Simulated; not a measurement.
# O4SmClBi2, PBE: a self-consistent calculation at fixed positions

Program: an electronic-structure code (development build), plane waves with its own PAW datasets. The cell is disordered. It was generated, and needn't be a real material.

## Input

Lengths are in Å, energies in eV and positions fractional. Keys for the starting density, mixing and convergence are left out.

```yaml
crystal:
  lattice:
    - [4.388293, 0.917813, -2.624042]
    - [0.386391, 5.836766, -0.121276]
    - [0.502626, 0.029037, 5.201122]
  atoms:
    - { symbol: O, position: [0.258438, 0.347899, 0.099796] }
    - { symbol: O, position: [0.966657, 0.984113, 0.255634] }
    - { symbol: O, position: [0.596592, 0.401748, 0.149355] }
    - { symbol: O, position: [0.957917, 0.295606, 0.16174] }
    - { symbol: Sm, position: [0.391238, 0.887968, 0.046495] }
    - { symbol: Cl, position: [0.965947, 0.653042, 0.083731] }
    - { symbol: Bi, position: [0.942507, 0.51008, 0.586372] }
    - { symbol: Bi, position: [0.543338, 0.248259, 0.658214] }
kpoints:
  mp_grid: { grid: [4, 3, 4], shift: [0.5, 0.0, 0.0] }
magnetization:
  spin_polarized: false
scf:
  occupations: { method: cold, width: 0.2751 }
  lower_state_search: "off"
hamiltonian:
  pseudopotentials: { kind: paw }
  xc: pbe
basis:
  ecutwfc: 420
```

## Result

- Free energy: -36371.0537 eV per cell, -4546.3817 eV per atom (its zero depends on the PAW datasets)
- Energy extrapolated to zero smearing: -36370.8820 eV per cell
- Valence electrons: 77
- k-points at the start of the run: 24
- Spin: not polarised

Electrons near each atom are the smooth valence density's integral over a sphere (radii in Å: O 0.95, Sm 1.40, Cl 1.28, Bi 1.40). The spheres may overlap, only waves up to 11 Å⁻¹ are summed, and the values aren't ionic charges.

| Atom | Electrons |
|---|---|
| O 1 | 5.53 |
| O 2 | 5.39 |
| O 3 | 5.48 |
| O 4 | 5.44 |
| Sm 5 | 13.59 |
| Cl 6 | 6.41 |
| Bi 7 | 12.81 |
| Bi 8 | 12.75 |

Long-wave Fourier components of the smooth valence density, as its integral over the cell times exp(-iG·r), in electrons:

| h k l | d, Å | Re | Im |
|---|---|---|---|
| 0 1 0 | 5.644 | -9.05 | -10.7 |
| 0 0 1 | 4.714 | 10.2 | -8.14 |
| 1 0 0 | 4.547 | 1.20 | 0.81 |
| 1 0 -1 | 4.339 | -3.23 | -3.39 |
| 1 1 0 | 4.108 | -6.80 | -0.91 |
| 0 1 1 | 3.823 | 11.8 | 2.21 |
| 1 1 -1 | 3.728 | 9.94 | -3.04 |
| 0 1 -1 | 3.443 | 4.35 | 10.8 |
| 1 -1 -1 | 3.210 | -8.13 | 14.6 |
| 1 -1 0 | 3.158 | -12.6 | -12.1 |
| 0 2 0 | 2.822 | 0.86 | 14.9 |
| 1 2 0 | 2.743 | 17.7 | -8.30 |
| 1 0 1 | 2.736 | -8.49 | -15.4 |
| 1 1 1 | 2.706 | -5.43 | -13.5 |

This state isn't known to be the ground state.
